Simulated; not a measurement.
# In10Ca4, r2SCAN: a self-consistent calculation at fixed positions

Program: an electronic-structure code (development build), plane waves with its own PAW datasets. The cell is a known structure type with other elements put in, at an estimated volume. It was generated, and needn't be a real material.

## Input

Lengths are in Å, energies in eV and positions fractional. Keys for the starting density, mixing and convergence are left out.

```yaml
crystal:
  lattice:
    - [10.574565, 0.0, 0.0]
    - [0.0, 10.574565, 0.0]
    - [0.0, 0.0, 3.168828]
  atoms:
    - { symbol: In, position: [0.0, 0.5, 0.0] }
    - { symbol: In, position: [0.5, 0.0, 0.0] }
    - { symbol: Ca, position: [0.17917, 0.67917, 0.5] }
    - { symbol: Ca, position: [0.32083, 0.17917, 0.5] }
    - { symbol: Ca, position: [0.82083, 0.32083, 0.5] }
    - { symbol: Ca, position: [0.67917, 0.82083, 0.5] }
    - { symbol: In, position: [0.06336, 0.20674, 0.0] }
    - { symbol: In, position: [0.79326, 0.06336, 0.0] }
    - { symbol: In, position: [0.93664, 0.79326, 0.0] }
    - { symbol: In, position: [0.20674, 0.93664, 0.0] }
    - { symbol: In, position: [0.56336, 0.29326, 0.0] }
    - { symbol: In, position: [0.29326, 0.43664, 0.0] }
    - { symbol: In, position: [0.43664, 0.70674, 0.0] }
    - { symbol: In, position: [0.70674, 0.56336, 0.0] }
kpoints:
  mp_grid: { grid: [2, 2, 6], shift: [0.0, 0.0, 0.0] }
magnetization:
  spin_polarized: false
scf:
  occupations: { method: fermi_dirac, width: 0.1013 }
  lower_state_search: "off"
hamiltonian:
  pseudopotentials: { kind: paw }
  xc: r2scan
basis:
  ecutwfc: 500
```

## Result

- Free energy: -63408.7072 eV per cell, -4529.1934 eV per atom (its zero depends on the PAW datasets)
- Energy extrapolated to zero smearing: -63408.5916 eV per cell
- Valence electrons: 170
- k-points at the start of the run: 12
- Spin: not polarised

Electrons near each atom are the smooth valence density's integral over a sphere (radii in Å: In 1.40, Ca 1.40). The spheres may overlap, only waves up to 11 Å⁻¹ are summed, and the values aren't ionic charges.

| Atom | Electrons |
|---|---|
| In 1 | 11.54 |
| In 2 | 11.54 |
| Ca 3 | 8.59 |
| Ca 4 | 8.59 |
| Ca 5 | 8.59 |
| Ca 6 | 8.59 |
| In 7 | 11.46 |
| In 8 | 11.46 |
| In 9 | 11.46 |
| In 10 | 11.46 |
| In 11 | 11.46 |
| In 12 | 11.46 |
| In 13 | 11.46 |
| In 14 | 11.46 |

Long-wave Fourier components of the smooth valence density, as its integral over the cell times exp(-iG·r), in electrons:

| h k l | d, Å | Re | Im |
|---|---|---|---|
| 1 1 0 | 7.477 | -6.82 | 0.00 |
| 1 -1 0 | 7.477 | -6.82 | 0.00 |
| 0 2 0 | 5.287 | -5.32 | 0.00 |
| 2 0 0 | 5.287 | -5.32 | 0.00 |
| 1 2 0 | 4.729 | -1.32 | 0.00 |
| 1 -2 0 | 4.729 | 1.32 | 0.00 |
| 2 1 0 | 4.729 | 1.32 | 0.00 |
| 2 -1 0 | 4.729 | -1.32 | 0.00 |
| 2 2 0 | 3.739 | -14.5 | 0.00 |
| 2 -2 0 | 3.739 | -14.5 | 0.00 |
| 1 3 0 | 3.344 | -25.3 | 0.00 |
| 1 -3 0 | 3.344 | -25.3 | 0.00 |
| 3 1 0 | 3.344 | -25.3 | 0.00 |
| 3 -1 0 | 3.344 | -25.3 | 0.00 |

This state isn't known to be the ground state.
